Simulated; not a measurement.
# Sn2Ir2, a composed functional: a self-consistent calculation at fixed positions

Program: an electronic-structure code (development build), plane waves with its own PAW datasets. The cell matches entry 1522618 of the Crystallography Open Database, at 1.035 times its volume per atom.

## Input

Lengths are in Å, energies in eV and positions fractional. Keys for the starting density, mixing and convergence are left out.

```yaml
crystal:
  lattice:
    - [4.0257594, 0.0, 0.0]
    - [-2.0128797, 3.48640879, 0.0]
    - [0.0, 0.0, 5.61987921]
  atoms:
    - { symbol: Sn, position: [0.3333, 0.6667, 0.25] }
    - { symbol: Sn, position: [0.6666, 0.3333, 0.75] }
    - { symbol: Ir, position: [0.0, 0.0, 0.0] }
    - { symbol: Ir, position: [0.0, 0.0, 0.5] }
kpoints:
  mp_grid: { grid: [5, 5, 3], shift: [0.0, 0.0, 0.0] }
magnetization:
  spin_polarized: false
scf:
  occupations: { method: fermi_dirac }
  lower_state_search: "off"
hamiltonian:
  pseudopotentials: { kind: paw }
  xc: { exchange: r2scan, correlation: pbe }
basis:
  ecutwfc: 500
```

## Result

- Free energy: -35970.9406 eV per cell, -8992.7352 eV per atom (its zero depends on the PAW datasets)
- Energy extrapolated to zero smearing: -35970.9004 eV per cell
- Valence electrons: 62
- k-points at the start of the run: 18
- Spin: not polarised

Electrons near each atom are the smooth valence density's integral over a sphere (radii in Å: Sn 1.40, Ir 1.40). The spheres may overlap, only waves up to 11 Å⁻¹ are summed, and the values aren't ionic charges.

| Atom | Electrons |
|---|---|
| Sn 1 | 12.37 |
| Sn 2 | 12.37 |
| Ir 3 | 16.13 |
| Ir 4 | 16.13 |

Long-wave Fourier components of the smooth valence density, as its integral over the cell times exp(-iG·r), in electrons:

| h k l | d, Å | Re | Im |
|---|---|---|---|
| 1 0 0 | 3.486 | 13.7 | 0.00 |
| 1 -1 0 | 3.486 | 13.7 | 0.00 |
| 0 1 0 | 3.486 | 13.7 | 0.00 |
| 1 0 1 | 2.963 | -13.9 | 0.00 |
| 1 0 -1 | 2.963 | 13.9 | 0.00 |
| 1 -1 1 | 2.963 | 13.9 | 0.00 |
| 1 -1 -1 | 2.963 | -13.9 | 0.00 |
| 0 1 1 | 2.963 | 13.9 | 0.00 |
| 0 1 -1 | 2.963 | -13.9 | 0.00 |
| 0 0 2 | 2.810 | 3.34 | 0.00 |
| 1 0 2 | 2.188 | 19.2 | 0.00 |
| 1 0 -2 | 2.188 | 19.2 | 0.00 |
| 1 -1 2 | 2.188 | 19.2 | 0.00 |
| 1 -1 -2 | 2.188 | 19.2 | 0.00 |

This state isn't known to be the ground state.
